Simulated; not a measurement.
# ScO6C3H3, a composed functional: a self-consistent calculation at fixed positions

Program: an electronic-structure code (development build), plane waves with its own PAW datasets. The cell is a crystal's, with a point defect. It was generated, and needn't be a real material.

## Input

Lengths are in Å, energies in eV and positions fractional. Keys for the starting density, mixing and convergence are left out.

```yaml
crystal:
  lattice:
    - [5.149538, 2.978186, 1.310306]
    - [-5.139282, 2.960972, 1.309057]
    - [-0.00978, -5.925655, 1.278933]
  atoms:
    - { symbol: Sc, position: [0.065566, 0.065942, 0.071282] }
    - { symbol: O, position: [0.172297, 0.170143, 0.782011] }
    - { symbol: O, position: [0.756927, 0.154673, 0.163418] }
    - { symbol: O, position: [0.176907, 0.801351, 0.177289] }
    - { symbol: O, position: [0.505615, 0.496875, 0.747215] }
    - { symbol: O, position: [0.759706, 0.512147, 0.504363] }
    - { symbol: O, position: [0.516952, 0.770727, 0.506451] }
    - { symbol: C, position: [0.467778, 0.468721, 0.90811] }
    - { symbol: C, position: [0.912935, 0.449509, 0.447552] }
    - { symbol: C, position: [0.482344, 0.940728, 0.478956] }
    - { symbol: H, position: [0.69891, 0.673405, 0.211208] }
    - { symbol: H, position: [0.20732, 0.692227, 0.672983] }
    - { symbol: H, position: [0.693308, 0.209568, 0.704088] }
kpoints:
  mp_grid: { grid: [5, 5, 5], shift: [0.0, 0.5, 0.0] }
magnetization:
  spin_polarized: false
scf:
  occupations: { method: fermi_dirac }
  lower_state_search: "off"
hamiltonian:
  pseudopotentials: { kind: paw }
  xc: { exchange: { pbe: 0.88, b88: 0.12 }, correlation: pbe }
total_charge: 1
basis:
  ecutwfc: 420
```

## Result

- Free energy: -6347.0834 eV per cell, -488.2372 eV per atom (its zero depends on the PAW datasets)
- Energy extrapolated to zero smearing: -6347.0247 eV per cell
- Valence electrons: 61
- k-points at the start of the run: 63
- Spin: not polarised

Electrons near each atom are the smooth valence density's integral over a sphere (radii in Å: Sc 1.40, O 0.95, C 1.06, H 0.66). The spheres may overlap, only waves up to 11 Å⁻¹ are summed, and the values aren't ionic charges.

| Atom | Electrons |
|---|---|
| Sc 1 | 9.15 |
| O 2 | 5.68 |
| O 3 | 5.91 |
| O 4 | 5.74 |
| O 5 | 6.09 |
| O 6 | 5.90 |
| O 7 | 6.01 |
| C 8 | 5.56 |
| C 9 | 5.60 |
| C 10 | 5.51 |
| H 11 | 0.85 |
| H 12 | 0.90 |
| H 13 | 1.04 |

Long-wave Fourier components of the smooth valence density, as its integral over the cell times exp(-iG·r), in electrons:

| h k l | d, Å | Re | Im |
|---|---|---|---|
| 1 0 -1 | 5.145 | 7.15 | 0.01 |
| 1 -1 0 | 5.144 | 7.29 | -1.01 |
| 0 1 -1 | 5.130 | 7.22 | 0.75 |
| 1 0 0 | 3.577 | -1.33 | 0.17 |
| 0 1 0 | 3.575 | 1.12 | -1.08 |
| 0 0 1 | 3.561 | -0.92 | -0.70 |
| 2 -1 -1 | 2.973 | -5.45 | 0.96 |
| 1 1 -2 | 2.965 | -8.71 | -0.28 |
| 1 -2 1 | 2.965 | -7.61 | -1.24 |
| 1 1 -1 | 2.942 | 10.5 | 11.6 |
| 1 -1 -1 | 2.930 | 9.81 | -11.9 |
| 1 -1 1 | 2.927 | 8.88 | 11.7 |
| 2 0 -2 | 2.573 | 13.9 | 0.13 |
| 2 -2 0 | 2.572 | 13.0 | -0.94 |

This state isn't known to be the ground state.
